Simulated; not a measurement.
# WF3, PBE: a self-consistent calculation at fixed positions

Program: an electronic-structure code (development build), plane waves with its own PAW datasets. The system is an isolated atom, molecule or cluster in a periodic box.

## Input

Lengths are in Å, energies in eV and positions fractional. Keys for the starting density, mixing and convergence are left out.

```yaml
crystal:
  lattice:
    - [13.047708, 0.0, 0.0]
    - [0.0, 13.047708, 0.0]
    - [0.0, 0.0, 13.047708]
  atoms:
    - { symbol: W, position: [0.5, 0.5, 0.5] }
    - { symbol: F, position: [0.65575638, 0.5, 0.5] }
    - { symbol: F, position: [0.42212181, 0.634888982, 0.5] }
    - { symbol: F, position: [0.42212181, 0.365111018, 0.5] }
kpoints:
  mp_grid: { grid: [1, 1, 1], shift: [0.0, 0.0, 0.0] }
magnetization:
  spin_polarized: false
scf:
  occupations: { method: fermi_dirac }
  lower_state_search: "off"
hamiltonian:
  pseudopotentials: { kind: paw }
  xc: pbe
basis:
  ecutwfc: 420
```

## Result

- Free energy: -12805.6971 eV per cell, -3201.4243 eV per atom (its zero depends on the PAW datasets)
- Energy extrapolated to zero smearing: -12805.5621 eV per cell
- Valence electrons: 35
- k-points at the start of the run: 1
- Spin: not polarised

Electrons near each atom are the smooth valence density's integral over a sphere (radii in Å: W 1.40, F 0.96). The spheres may overlap, only waves up to 11 Å⁻¹ are summed, and the values aren't ionic charges.

| Atom | Electrons |
|---|---|
| W 1 | 11.99 |
| F 2 | 6.60 |
| F 3 | 6.60 |
| F 4 | 6.60 |

Long-wave Fourier components of the smooth valence density, as its integral over the cell times exp(-iG·r), in electrons:

| h k l | d, Å | Re | Im |
|---|---|---|---|
| 0 0 1 | 13.048 | -34.1 | 0.00 |
| 0 1 0 | 13.048 | -29.3 | 0.00 |
| 1 0 0 | 13.048 | -29.3 | -0.79 |
| 0 1 1 | 9.226 | 28.5 | 0.00 |
| 0 1 -1 | 9.226 | 28.5 | 0.00 |
| 1 0 1 | 9.226 | 28.5 | 0.78 |
| 1 0 -1 | 9.226 | 28.5 | 0.78 |
| 1 1 0 | 9.226 | 24.5 | -1.46 |
| 1 -1 0 | 9.226 | 24.5 | -1.46 |
| 1 1 1 | 7.533 | -23.8 | 1.44 |
| 1 1 -1 | 7.533 | -23.8 | 1.44 |
| 1 -1 1 | 7.533 | -23.8 | 1.44 |
| 1 -1 -1 | 7.533 | -23.8 | 1.44 |
| 0 0 2 | 6.524 | 31.5 | 0.00 |

This state isn't known to be the ground state.
